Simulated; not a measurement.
# S4CdAl2, a composed functional: a self-consistent calculation at fixed positions

Program: an electronic-structure code (development build), plane waves with its own PAW datasets. The cell is a known structure type with other elements put in, then strained and with its atoms displaced. It was generated, and needn't be a real material.

## Input

Lengths are in Å, energies in eV and positions fractional. Keys for the starting density, mixing and convergence are left out.

```yaml
crystal:
  lattice:
    - [0.073439, 5.253941, -0.146616]
    - [5.678169, 0.073439, 0.093933]
    - [2.780402, 2.812599, -5.592397]
  atoms:
    - { symbol: S, position: [0.413287, 0.360482, 0.73953] }
    - { symbol: S, position: [0.570961, 0.129667, 0.277738] }
    - { symbol: S, position: [0.924082, 0.900736, 0.748231] }
    - { symbol: S, position: [0.106591, 0.602349, 0.236152] }
    - { symbol: Cd, position: [0.914506, 0.976401, 0.013836] }
    - { symbol: Al, position: [0.802171, 0.273229, 0.458566] }
    - { symbol: Al, position: [0.551268, 0.540527, 0.961664] }
kpoints:
  mp_grid: { grid: [3, 2, 2], shift: [0, 0, 0] }
magnetization:
  spin_polarized: false
scf:
  occupations: { method: fermi_dirac }
hamiltonian:
  pseudopotentials: { kind: paw }
  xc: { exchange: pbe, correlation: pbe, exx: { coeff: 0.371 } }
basis:
  ecutwfc: 420
```

## Result

The hybrid ran on the mesh above. Its free energy and density were then corrected to a 4×4×3 mesh, by adding the change that a PBE run showed between the two meshes.

- Free energy: -12952.5491 eV per cell, -1850.3642 eV per atom (its zero depends on the PAW datasets)
- Valence electrons: 50
- k-points at the start of the run: 8
- Spin: not polarised

Electrons near each atom are the smooth valence density's integral over a sphere (radii in Å: S 1.32, Cd 1.40, Al 1.40). The spheres may overlap, only waves up to 11 Å⁻¹ are summed, and the values aren't ionic charges.

| Atom | Electrons |
|---|---|
| S 1 | 5.34 |
| S 2 | 5.39 |
| S 3 | 5.79 |
| S 4 | 5.56 |
| Cd 5 | 19.23 |
| Al 6 | 2.38 |
| Al 7 | 1.94 |

Long-wave Fourier components of the smooth valence density, as its integral over the cell times exp(-iG·r), in electrons:

| h k l | d, Å | Re | Im |
|---|---|---|---|
| 0 0 1 | 5.557 | 16.5 | -1.43 |
| 0 1 0 | 5.126 | 15.3 | -0.07 |
| 0 1 1 | 4.984 | 14.9 | 4.79 |
| 1 0 1 | 4.849 | 14.2 | 6.18 |
| 1 0 0 | 4.646 | 13.0 | 9.01 |
| 1 1 1 | 3.908 | 12.7 | 12.5 |
| 1 -1 0 | 3.799 | 14.0 | 2.93 |
| 1 -1 1 | 3.233 | 15.0 | 16.2 |
| 1 1 2 | 3.223 | 13.1 | -4.62 |
| 1 1 0 | 3.171 | 11.8 | 19.6 |
| 0 1 -1 | 3.153 | 12.8 | 3.45 |
| 1 0 2 | 3.108 | 11.5 | 4.96 |
| 0 1 2 | 3.054 | 13.9 | 1.24 |
| 1 -1 -1 | 3.047 | 12.5 | -4.43 |

This state isn't known to be the ground state.
